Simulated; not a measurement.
# Ba2Y2Ag2Te6, a composed functional: a self-consistent calculation at fixed positions

Program: an electronic-structure code (development build), plane waves with its own PAW datasets. The cell is disordered. It was generated, and needn't be a real material.

## Input

Lengths are in Å, energies in eV and positions fractional. Keys for the starting density, mixing and convergence are left out.

```yaml
crystal:
  lattice:
    - [7.803748, 0.840849, 1.814648]
    - [0.215688, 6.901935, 0.559619]
    - [-1.099249, -0.049227, 7.052003]
  atoms:
    - { symbol: Ba, position: [0.199818, 0.267059, 0.191917] }
    - { symbol: Ba, position: [0.40687, 0.433694, 0.620499] }
    - { symbol: "Y", position: [0.098746, 0.773218, 0.34317] }
    - { symbol: "Y", position: [0.464173, 0.936513, 0.864079] }
    - { symbol: Ag, position: [0.619614, 0.095163, 0.228093] }
    - { symbol: Ag, position: [0.816646, 0.407483, 0.427164] }
    - { symbol: Te, position: [0.112621, 0.707851, 0.896332] }
    - { symbol: Te, position: [0.795416, 0.62127, 0.775057] }
    - { symbol: Te, position: [0.78667, 0.007815, 0.585336] }
    - { symbol: Te, position: [0.536514, 0.497203, 0.056534] }
    - { symbol: Te, position: [0.122323, 0.085975, 0.652458] }
    - { symbol: Te, position: [0.866844, 0.224918, 0.940602] }
kpoints:
  mp_grid: { grid: [3, 3, 3], shift: [0.0, 0.0, 0.5] }
magnetization:
  spin_polarized: false
scf:
  occupations: { method: gaussian, width: 0.0168 }
  lower_state_search: "off"
hamiltonian:
  pseudopotentials: { kind: paw }
  xc:
    exchange: { pbe: { weight: 1.0, kappa: 1.19, mu: 0.2145 } }
    correlation: pbe
basis:
  ecutwfc: 420
```

## Result

- Free energy: -76671.5806 eV per cell, -6389.2984 eV per atom (its zero depends on the PAW datasets)
- Energy extrapolated to zero smearing: -76671.5799 eV per cell
- Valence electrons: 176
- k-points at the start of the run: 14
- Spin: not polarised

Electrons near each atom are the smooth valence density's integral over a sphere (radii in Å: Ba 1.40, Y 1.40, Ag 1.40, Te 1.40). The spheres may overlap, only waves up to 11 Å⁻¹ are summed, and the values aren't ionic charges.

| Atom | Electrons |
|---|---|
| Ba 1 | 7.44 |
| Ba 2 | 7.40 |
| Y 3 | 8.73 |
| Y 4 | 8.77 |
| Ag 5 | 17.97 |
| Ag 6 | 17.93 |
| Te 7 | 14.15 |
| Te 8 | 14.12 |
| Te 9 | 14.17 |
| Te 10 | 14.11 |
| Te 11 | 14.19 |
| Te 12 | 14.11 |

Long-wave Fourier components of the smooth valence density, as its integral over the cell times exp(-iG·r), in electrons:

| h k l | d, Å | Re | Im |
|---|---|---|---|
| 1 0 0 | 7.946 | 13.0 | 31.0 |
| 0 0 1 | 7.106 | 4.61 | 14.1 |
| 0 1 0 | 6.836 | 2.01 | -16.5 |
| 1 1 0 | 5.609 | 20.5 | 0.58 |
| 1 0 1 | 5.472 | -12.3 | 9.49 |
| 1 0 -1 | 5.138 | -18.1 | -27.1 |
| 0 1 1 | 5.075 | -28.8 | 11.3 |
| 1 -1 0 | 4.840 | -14.5 | -10.0 |
| 0 1 -1 | 4.790 | 9.09 | 4.20 |
| 1 1 1 | 4.614 | 21.1 | -0.25 |
| 1 1 -1 | 4.218 | -10.6 | 4.73 |
| 1 -1 -1 | 4.005 | -7.15 | -17.4 |
| 1 -1 1 | 3.995 | -6.37 | 22.5 |
| 2 0 0 | 3.973 | -11.4 | -10.9 |

This state isn't known to be the ground state.
